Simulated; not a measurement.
# NCH5, PBE: a self-consistent calculation at fixed positions

Program: an electronic-structure code (development build), plane waves with its own PAW datasets. The system is an isolated atom, molecule or cluster in a periodic box.

## Input

Lengths are in Å, energies in eV and positions fractional. Keys for the starting density, mixing and convergence are left out.

```yaml
crystal:
  lattice:
    - [12.20394, 0.0, 0.0]
    - [0.0, 11.950353, 0.0]
    - [0.0, 0.0, 12.595327]
  atoms:
    - { symbol: "N", position: [0.506685182, 0.523850991, 0.435285744] }
    - { symbol: C, position: [0.504390997, 0.511173868, 0.54283721] }
    - { symbol: H, position: [0.577181091, 0.538261438, 0.411066311] }
    - { symbol: H, position: [0.491065521, 0.441705378, 0.409680252] }
    - { symbol: H, position: [0.543597906, 0.431791156, 0.573756453] }
    - { symbol: H, position: [0.422818909, 0.511610223, 0.575622828] }
    - { symbol: H, position: [0.556934673, 0.568208844, 0.590319748] }
kpoints:
  mp_grid: { grid: [1, 1, 1], shift: [0.0, 0.0, 0.0] }
magnetization:
  spin_polarized: false
scf:
  occupations: { method: fermi_dirac, width: 0.0364 }
  lower_state_search: "off"
hamiltonian:
  pseudopotentials: { kind: paw }
  xc: pbe
basis:
  ecutwfc: 420
```

## Result

- Free energy: -714.7953 eV per cell, -102.1136 eV per atom (its zero depends on the PAW datasets)
- Energy extrapolated to zero smearing: -714.7953 eV per cell
- Valence electrons: 14
- k-points at the start of the run: 1
- Spin: not polarised

Electrons near each atom are the smooth valence density's integral over a sphere (radii in Å: N 1.02, C 1.06, H 0.66). The spheres may overlap, only waves up to 11 Å⁻¹ are summed, and the values aren't ionic charges.

| Atom | Electrons |
|---|---|
| N 1 | 5.67 |
| C 2 | 4.88 |
| H 3 | 1.16 |
| H 4 | 0.92 |
| H 5 | 0.85 |
| H 6 | 0.90 |
| H 7 | 0.86 |

Long-wave Fourier components of the smooth valence density, as its integral over the cell times exp(-iG·r), in electrons:

| h k l | d, Å | Re | Im |
|---|---|---|---|
| 0 0 1 | 12.595 | -12.4 | -0.55 |
| 1 0 0 | 12.204 | -13.3 | 0.76 |
| 0 1 0 | 11.950 | -13.2 | 1.05 |
| 1 0 1 | 8.765 | 11.9 | -0.07 |
| 1 0 -1 | 8.765 | 11.7 | -1.24 |
| 0 1 1 | 8.669 | 11.9 | -0.37 |
| 0 1 -1 | 8.669 | 11.6 | -1.49 |
| 1 1 0 | 8.538 | 12.5 | -1.67 |
| 1 -1 0 | 8.538 | 12.7 | 0.30 |
| 1 1 1 | 7.067 | -11.4 | 0.92 |
| 1 1 -1 | 7.067 | -10.9 | 2.02 |
| 1 -1 1 | 7.067 | -11.3 | -0.91 |
| 1 -1 -1 | 7.067 | -11.3 | 0.35 |
| 0 0 2 | 6.298 | 8.37 | 0.85 |

This state isn't known to be the ground state.
